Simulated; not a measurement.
# Al2PtLiMn2Sr2Bi4, r2SCAN: a self-consistent calculation at fixed positions

Program: an electronic-structure code (development build), plane waves with its own PAW datasets. The cell is a stack of two films. It was generated, and needn't be a real material.

## Input

Lengths are in Å, energies in eV and positions fractional. Keys for the starting density, mixing and convergence are left out.

```yaml
crystal:
  lattice:
    - [4.516823, -0.000192, -0.000278]
    - [-0.000192, 4.516509, -9.4e-05]
    - [-0.000992, -0.000335, 16.111411]
  atoms:
    - { symbol: Al, position: [0.682561, 0.494202, 0.129591] }
    - { symbol: Al, position: [0.186403, 0.005262, 0.137509] }
    - { symbol: Pt, position: [0.209962, 0.508742, 0.041678] }
    - { symbol: Li, position: [0.718287, 0.97663, 0.034158] }
    - { symbol: Mn, position: [0.785163, 0.421528, 0.666361] }
    - { symbol: Mn, position: [0.301018, 0.918714, 0.677668] }
    - { symbol: Sr, position: [0.285213, 0.409235, 0.881418] }
    - { symbol: Sr, position: [0.817706, 0.929071, 0.464626] }
    - { symbol: Bi, position: [0.316016, 0.420394, 0.555204] }
    - { symbol: Bi, position: [0.784517, 0.926063, 0.795394] }
    - { symbol: Bi, position: [0.277483, 0.959698, 0.27655] }
    - { symbol: Bi, position: [0.772071, 0.407727, 0.275417] }
kpoints:
  mp_grid: { grid: [4, 4, 2], shift: [0.0, 0.0, 0.0] }
magnetization:
  spin_polarized: false
scf:
  occupations: { method: fermi_dirac }
  lower_state_search: "off"
hamiltonian:
  pseudopotentials: { kind: paw }
  xc: r2scan
basis:
  ecutwfc: 500
```

## Result

- Free energy: -78381.5687 eV per cell, -6531.7974 eV per atom (its zero depends on the PAW datasets)
- Energy extrapolated to zero smearing: -78381.3481 eV per cell
- Valence electrons: 137
- k-points at the start of the run: 20
- Spin: not polarised

Electrons near each atom are the smooth valence density's integral over a sphere (radii in Å: Al 1.40, Pt 1.40, Li 1.40, Mn 1.40, Sr 1.40, Bi 1.40). The spheres may overlap, only waves up to 11 Å⁻¹ are summed, and the values aren't ionic charges.

| Atom | Electrons |
|---|---|
| Al 1 | 2.17 |
| Al 2 | 2.24 |
| Pt 3 | 17.02 |
| Li 4 | 2.62 |
| Mn 5 | 13.96 |
| Mn 6 | 13.94 |
| Sr 7 | 8.09 |
| Sr 8 | 7.95 |
| Bi 9 | 12.94 |
| Bi 10 | 12.92 |
| Bi 11 | 13.11 |
| Bi 12 | 13.03 |

Long-wave Fourier components of the smooth valence density, as its integral over the cell times exp(-iG·r), in electrons:

| h k l | d, Å | Re | Im |
|---|---|---|---|
| 0 0 1 | 16.111 | -6.86 | 11.2 |
| 0 0 2 | 8.056 | -17.4 | -18.1 |
| 0 0 3 | 5.370 | 21.9 | 7.79 |
| 1 0 0 | 4.517 | 0.71 | -11.1 |
| 0 1 0 | 4.516 | -10.2 | -3.12 |
| 1 0 -1 | 4.349 | 8.62 | -7.51 |
| 1 0 1 | 4.349 | 0.34 | -12.3 |
| 0 1 -1 | 4.349 | -5.87 | -0.30 |
| 0 1 1 | 4.349 | -12.3 | 5.87 |
| 0 0 4 | 4.028 | 17.1 | -17.3 |
| 1 0 -2 | 3.940 | 12.9 | -21.8 |
| 0 1 -2 | 3.940 | -19.8 | -17.5 |
| 1 0 2 | 3.940 | -11.0 | -16.5 |
| 0 1 2 | 3.939 | -24.6 | 12.6 |

This state isn't known to be the ground state.
